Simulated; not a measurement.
# Al4K4O8, PBE: a self-consistent calculation at fixed positions

Program: an electronic-structure code (development build), plane waves with its own PAW datasets. The cell is a slab in vacuum. It was generated, and needn't be a real material.

## Input

Lengths are in Å, energies in eV and positions fractional. Keys for the starting density, mixing and convergence are left out.

```yaml
crystal:
  lattice:
    - [5.362588, 0.0, 0.0]
    - [-2.702628, 4.727897, 0.0]
    - [0.0, 0.0, 20.97855]
  atoms:
    - { symbol: Al, position: [0.280425, 0.292384, 0.081815] }
    - { symbol: Al, position: [0.978136, 0.631623, 0.299097] }
    - { symbol: Al, position: [0.594951, 0.922673, 0.028021] }
    - { symbol: Al, position: [0.308113, 0.276847, 0.237568] }
    - { symbol: K, position: [0.948022, 0.605406, 0.1317] }
    - { symbol: K, position: [0.652094, 0.9763, 0.346682] }
    - { symbol: K, position: [0.637692, 0.955801, 0.180794] }
    - { symbol: K, position: [0.354754, 0.330076, 0.40275] }
    - { symbol: O, position: [0.922291, 0.085687, 0.055582] }
    - { symbol: O, position: [0.669729, 0.464712, 0.27125] }
    - { symbol: O, position: [0.315409, 0.303799, 0.156405] }
    - { symbol: O, position: [0.004739, 0.664857, 0.375348] }
    - { symbol: O, position: [0.42959, 0.601832, 0.051135] }
    - { symbol: O, position: [0.12475, 0.949573, 0.270893] }
    - { symbol: O, position: [0.440032, 0.093647, 0.05542] }
    - { symbol: O, position: [0.16928, 0.46146, 0.26466] }
kpoints:
  mp_grid: { grid: [4, 4, 1], shift: [0.0, 0.5, 0.0] }
magnetization:
  spin_polarized: false
scf:
  occupations: { method: fermi_dirac }
  lower_state_search: "off"
hamiltonian:
  pseudopotentials: { kind: paw }
  xc: pbe
basis:
  ecutwfc: 420
```

## Result

- Free energy: -12853.6769 eV per cell, -803.3548 eV per atom (its zero depends on the PAW datasets)
- Energy extrapolated to zero smearing: -12853.6768 eV per cell
- Valence electrons: 96
- k-points at the start of the run: 8
- Spin: not polarised

Electrons near each atom are the smooth valence density's integral over a sphere (radii in Å: Al 1.40, K 1.40, O 0.95). The spheres may overlap, only waves up to 11 Å⁻¹ are summed, and the values aren't ionic charges.

| Atom | Electrons |
|---|---|
| Al 1 | 5.82 |
| Al 2 | 6.35 |
| Al 3 | 5.31 |
| Al 4 | 5.23 |
| K 5 | 7.82 |
| K 6 | 7.83 |
| K 7 | 7.83 |
| K 8 | 7.80 |
| O 9 | 5.86 |
| O 10 | 5.90 |
| O 11 | 5.94 |
| O 12 | 5.70 |
| O 13 | 5.97 |
| O 14 | 5.91 |
| O 15 | 5.86 |
| O 16 | 5.85 |

Long-wave Fourier components of the smooth valence density, as its integral over the cell times exp(-iG·r), in electrons:

| h k l | d, Å | Re | Im |
|---|---|---|---|
| 0 0 1 | 20.979 | 16.1 | -67.6 |
| 0 0 2 | 10.489 | -12.9 | -7.48 |
| 0 0 3 | 6.993 | 13.0 | -15.9 |
| 0 0 4 | 5.245 | -7.46 | -16.0 |
| 0 1 0 | 4.728 | -1.33 | -3.77 |
| 1 -1 0 | 4.674 | 5.86 | 0.09 |
| 1 0 0 | 4.656 | -4.09 | -5.33 |
| 0 1 1 | 4.612 | 3.78 | 0.82 |
| 0 1 -1 | 4.612 | 6.65 | -4.87 |
| 1 -1 1 | 4.562 | -1.61 | 3.59 |
| 1 -1 -1 | 4.562 | 2.94 | 9.48 |
| 1 0 1 | 4.545 | -7.07 | -0.08 |
| 1 0 -1 | 4.545 | -1.63 | 0.17 |
| 0 1 2 | 4.310 | 1.39 | -5.18 |

This state isn't known to be the ground state.
